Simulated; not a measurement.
# Fe2O4Ag2, PBE +U: a self-consistent calculation at fixed positions

Program: an electronic-structure code (development build), plane waves with its own PAW datasets. The cell is a slab in vacuum. It was generated, and needn't be a real material.

## Input

Lengths are in Å, energies in eV and positions fractional. Keys for the starting density, mixing and convergence are left out.

```yaml
crystal:
  lattice:
    - [12.257705, 0.0, 0.0]
    - [-0.004755, 2.997185, 0.0]
    - [0.0, 0.0, 18.9111226]
  atoms:
    - { symbol: Fe, position: [0.003927, 0.153121, 0.45261525], spin: 4.0 }
    - { symbol: Fe, position: [0.493637, 0.088312, 0.44947094], spin: 4.0 }
    - { symbol: O, position: [0.093542, 0.520996, 0.49991855] }
    - { symbol: O, position: [0.602923, 0.021579, 0.54253476] }
    - { symbol: O, position: [0.417285, 0.665401, 0.48855439] }
    - { symbol: O, position: [0.914001, 0.116516, 0.53809983] }
    - { symbol: Ag, position: [0.23393, 0.638814, 0.49383198] }
    - { symbol: Ag, position: [0.74151, 0.008747, 0.55052906] }
kpoints:
  mp_grid: { grid: [2, 6, 1], shift: [0.0, 0.5, 0.0] }
magnetization:
  spin_polarized: true
scf:
  occupations: { method: fermi_dirac, width: 0.0352 }
hamiltonian:
  pseudopotentials: { kind: paw }
  xc: pbe
  hubbard:
    sites: [{ species: Fe, l: d, u_eff: 2.62 }]
    projectors: all-electron-ortho-atomic
efield:
  axis: 3
  dipole_correction: true
  amplitude: -0.242
basis:
  ecutwfc: 420
```

## Result

- Free energy: -26396.0099 eV per cell, -3299.5012 eV per atom (its zero depends on the PAW datasets)
- Energy extrapolated to zero smearing: -26396.0025 eV per cell
- Valence electrons: 94
- k-points at the start of the run: 6
- Spin: collinear
- Total spin moment of the cell: about 9.3 μB

Electrons near each atom are the smooth valence density's integral over a sphere (radii in Å: Fe 1.40, O 0.95, Ag 1.40). The spheres may overlap, only waves up to 11 Å⁻¹ are summed, and the values aren't ionic charges. The spin moments are the program's own, from other spheres that don't overlap.

| Atom | Electrons | Spin moment, μB |
|---|---|---|
| Fe 1 | 15.57 | 3.02 |
| Fe 2 | 15.63 | 2.90 |
| O 3 | 5.76 | 0.20 |
| O 4 | 5.62 | 0.45 |
| O 5 | 5.64 | 0.17 |
| O 6 | 5.41 | 0.51 |
| Ag 7 | 18.45 | 0.02 |
| Ag 8 | 18.58 | 0.14 |

Long-wave Fourier components of the smooth valence density, as its integral over the cell times exp(-iG·r), in electrons:

| h k l | d, Å | Re | Im |
|---|---|---|---|
| 0 0 1 | 18.911 | -90.2 | -1.68 |
| 1 0 0 | 12.258 | 1.00 | -0.60 |
| 1 0 1 | 10.286 | -9.74 | 1.91 |
| 1 0 -1 | 10.286 | 7.40 | 1.37 |
| 0 0 2 | 9.456 | 79.5 | 3.17 |
| 1 0 2 | 7.487 | 17.6 | -4.99 |
| 1 0 -2 | 7.487 | -14.3 | -4.05 |
| 0 0 3 | 6.304 | -63.8 | -4.39 |
| 2 0 0 | 6.129 | 4.64 | -5.51 |
| 2 0 1 | 5.830 | -2.85 | -6.80 |
| 2 0 -1 | 5.830 | -5.20 | 17.5 |
| 1 0 3 | 5.606 | -23.4 | 9.21 |
| 1 0 -3 | 5.606 | 18.8 | 8.04 |
| 2 0 2 | 5.143 | 0.08 | 17.5 |

This state isn't known to be the ground state.
